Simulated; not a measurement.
# Se2KCo2, PBE: a self-consistent calculation at fixed positions

Program: an electronic-structure code (development build), plane waves with its own PAW datasets. The cell is a known structure type with other elements put in, then strained and with its atoms displaced. It was generated, and needn't be a real material.

## Input

Lengths are in Å, energies in eV and positions fractional. Keys for the starting density, mixing and convergence are left out.

```yaml
crystal:
  lattice:
    - [-0.027516, 3.76693, 0.001412]
    - [3.85179, -0.027516, -0.034529]
    - [1.971586, 1.867276, -6.528648]
  atoms:
    - { symbol: Se, position: [0.409813, 0.352644, 0.267662] }
    - { symbol: Se, position: [0.64034, 0.620161, 0.72465] }
    - { symbol: K, position: [0.007441, 0.037826, 0.977734] }
    - { symbol: Co, position: [0.751995, 0.256034, 0.512821] }
    - { symbol: Co, position: [0.239436, 0.737945, 0.52543] }
kpoints:
  mp_grid: { grid: [5, 5, 3], shift: [0.5, 0.0, 0.0] }
magnetization:
  spin_polarized: false
scf:
  occupations: { method: fermi_dirac }
  lower_state_search: "off"
hamiltonian:
  pseudopotentials: { kind: paw }
  xc: pbe
basis:
  ecutwfc: 420
```

## Result

- Free energy: -22729.9960 eV per cell, -4545.9992 eV per atom (its zero depends on the PAW datasets)
- Energy extrapolated to zero smearing: -22729.8974 eV per cell
- Valence electrons: 75
- k-points at the start of the run: 38
- Spin: not polarised

Electrons near each atom are the smooth valence density's integral over a sphere (radii in Å: Se 1.40, K 1.40, Co 1.39). The spheres may overlap, only waves up to 11 Å⁻¹ are summed, and the values aren't ionic charges.

| Atom | Electrons |
|---|---|
| Se 1 | 15.09 |
| Se 2 | 15.36 |
| K 3 | 7.90 |
| Co 4 | 16.81 |
| Co 5 | 16.83 |

Long-wave Fourier components of the smooth valence density, as its integral over the cell times exp(-iG·r), in electrons:

| h k l | d, Å | Re | Im |
|---|---|---|---|
| 0 0 1 | 6.511 | -27.7 | 4.75 |
| 0 1 1 | 3.711 | -9.38 | -2.36 |
| 0 1 0 | 3.675 | -12.0 | -2.83 |
| 1 0 0 | 3.619 | -11.0 | 2.58 |
| 1 0 1 | 3.618 | -7.49 | 2.36 |
| 0 0 2 | 3.256 | 8.46 | -5.85 |
| 0 1 2 | 2.907 | 23.1 | 2.46 |
| 0 1 -1 | 2.855 | 24.1 | -0.37 |
| 1 0 -1 | 2.846 | 18.3 | -4.03 |
| 1 0 2 | 2.844 | 22.3 | -0.73 |
| 1 -1 0 | 2.712 | 0.23 | -4.20 |
| 1 1 1 | 2.674 | 0.80 | 0.16 |
| 1 -1 -1 | 2.516 | 26.4 | 3.23 |
| 1 -1 1 | 2.492 | 21.8 | -0.15 |

This state isn't known to be the ground state.
